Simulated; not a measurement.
# PdI2Cs2Br4, a composed functional: a self-consistent calculation at fixed positions

Program: an electronic-structure code (development build), plane waves with its own PAW datasets. The cell is strained, with displaced atoms. It was generated, and needn't be a real material.

## Input

Lengths are in Å, energies in eV and positions fractional. Keys for the starting density, mixing and convergence are left out.

```yaml
crystal:
  lattice:
    - [-4.54007, 4.290134, 4.720116]
    - [4.341057, -4.350652, 4.590702]
    - [4.312729, 4.123311, -4.776666]
  atoms:
    - { symbol: Pd, position: [0.97767, 0.005899, 0.043744] }
    - { symbol: I, position: [0.323113, 0.337897, 0.986494] }
    - { symbol: I, position: [0.661059, 0.678868, 0.042214] }
    - { symbol: Cs, position: [0.733287, 0.27258, 0.493958] }
    - { symbol: Cs, position: [0.247548, 0.730932, 0.488025] }
    - { symbol: Br, position: [0.215064, 0.237298, 0.43975] }
    - { symbol: Br, position: [0.197202, 0.786467, 0.989903] }
    - { symbol: Br, position: [0.781809, 0.787048, 0.565365] }
    - { symbol: Br, position: [0.818962, 0.233812, 0.059596] }
kpoints:
  mp_grid: { grid: [2, 2, 2], shift: [0, 0, 0] }
magnetization:
  spin_polarized: false
scf:
  occupations: { method: fermi_dirac }
hamiltonian:
  pseudopotentials: { kind: paw }
  xc:
    exchange: pbe
    correlation: pbe
    exx: { coeff: 0.243, omega: 0.172 }
total_charge: 2
basis:
  ecutwfc: 420
```

## Result

The hybrid ran on the mesh above. Its free energy and density were then corrected to a 3×3×3 mesh, by adding the change that a PBE run showed between the two meshes.

- Free energy: -44515.2647 eV per cell, -4946.1405 eV per atom (its zero depends on the PAW datasets)
- Valence electrons: 96
- k-points at the start of the run: 8
- Spin: not polarised

Electrons near each atom are the smooth valence density's integral over a sphere (radii in Å: Pd 1.40, I 1.40, Cs 1.40, Br 1.40). The spheres may overlap, only waves up to 11 Å⁻¹ are summed, and the values aren't ionic charges.

| Atom | Electrons |
|---|---|
| Pd 1 | 17.09 |
| I 2 | 14.77 |
| I 3 | 14.79 |
| Cs 4 | 6.65 |
| Cs 5 | 6.66 |
| Br 6 | 6.01 |
| Br 7 | 5.88 |
| Br 8 | 5.84 |
| Br 9 | 6.01 |

Long-wave Fourier components of the smooth valence density, as its integral over the cell times exp(-iG·r), in electrons:

| h k l | d, Å | Re | Im |
|---|---|---|---|
| 1 0 -1 | 6.472 | 1.09 | 4.09 |
| 0 1 -1 | 6.283 | 5.72 | 3.22 |
| 0 1 0 | 6.198 | 3.86 | -0.05 |
| 1 -1 0 | 6.192 | 33.1 | 5.71 |
| 1 0 0 | 6.191 | 7.58 | 1.30 |
| 0 0 1 | 5.868 | 30.9 | -9.09 |
| 1 1 -1 | 4.652 | 12.0 | 4.56 |
| 1 -1 -1 | 4.319 | 30.3 | 8.88 |
| 1 -1 1 | 4.202 | 34.1 | 0.50 |
| 2 0 -1 | 3.756 | 12.5 | 5.90 |
| 1 1 -2 | 3.718 | 14.5 | 8.39 |
| 0 2 -1 | 3.684 | 13.1 | 0.90 |
| 2 -1 -1 | 3.662 | -9.50 | 3.19 |
| 1 -2 0 | 3.578 | 0.33 | 1.06 |

This state isn't known to be the ground state.
